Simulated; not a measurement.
# LaB6, r2SCAN: a self-consistent calculation at fixed positions

Program: an electronic-structure code (development build), plane waves with its own PAW datasets. The cell is strained, with displaced atoms. It was generated, and needn't be a real material.

## Input

Lengths are in Å, energies in eV and positions fractional. Keys for the starting density, mixing and convergence are left out.

```yaml
crystal:
  lattice:
    - [3.969515, -0.044064, -0.035741]
    - [-0.044064, 4.080591, -0.039606]
    - [-0.035741, -0.039606, 4.059776]
  atoms:
    - { symbol: La, position: [0.995529, 0.004259, 0.992385] }
    - { symbol: B, position: [0.486456, 0.503217, 0.190703] }
    - { symbol: B, position: [0.489431, 0.496089, 0.797549] }
    - { symbol: B, position: [0.203193, 0.489201, 0.486057] }
    - { symbol: B, position: [0.786568, 0.50285, 0.498418] }
    - { symbol: B, position: [0.496944, 0.198835, 0.519611] }
    - { symbol: B, position: [0.500895, 0.799635, 0.49708] }
kpoints:
  mp_grid: { grid: [5, 5, 5], shift: [0.5, 0.5, 0.5] }
magnetization:
  spin_polarized: false
scf:
  occupations: { method: fermi_dirac, width: 0.0598 }
  lower_state_search: "off"
hamiltonian:
  pseudopotentials: { kind: paw }
  xc: r2scan
basis:
  ecutwfc: 500
```

## Result

- Free energy: -7207.7184 eV per cell, -1029.6741 eV per atom (its zero depends on the PAW datasets)
- Energy extrapolated to zero smearing: -7207.7124 eV per cell
- Valence electrons: 29
- k-points at the start of the run: 63
- Spin: not polarised

Electrons near each atom are the smooth valence density's integral over a sphere (radii in Å: La 1.40, B 1.15). The spheres may overlap, only waves up to 11 Å⁻¹ are summed, and the values aren't ionic charges.

| Atom | Electrons |
|---|---|
| La 1 | 8.27 |
| B 2 | 3.80 |
| B 3 | 3.91 |
| B 4 | 3.89 |
| B 5 | 3.86 |
| B 6 | 3.85 |
| B 7 | 3.80 |

Long-wave Fourier components of the smooth valence density, as its integral over the cell times exp(-iG·r), in electrons:

| h k l | d, Å | Re | Im |
|---|---|---|---|
| 0 1 0 | 4.079 | -0.79 | -0.27 |
| 0 0 1 | 4.059 | -0.70 | 0.36 |
| 1 0 0 | 3.968 | -0.98 | -0.13 |
| 0 1 -1 | 2.906 | 4.50 | -0.38 |
| 1 -1 0 | 2.877 | 4.98 | 0.41 |
| 1 0 -1 | 2.864 | 4.85 | 0.08 |
| 0 1 1 | 2.849 | 4.79 | 0.28 |
| 1 1 0 | 2.813 | 4.47 | 0.17 |
| 1 0 1 | 2.812 | 4.42 | -0.05 |
| 1 -1 1 | 2.348 | 4.25 | 0.32 |
| 1 -1 -1 | 2.346 | 3.71 | 0.04 |
| 1 1 -1 | 2.341 | 4.26 | -0.04 |
| 1 1 1 | 2.284 | 3.78 | 0.22 |
| 0 2 0 | 2.040 | 2.97 | -0.01 |

This state isn't known to be the ground state.
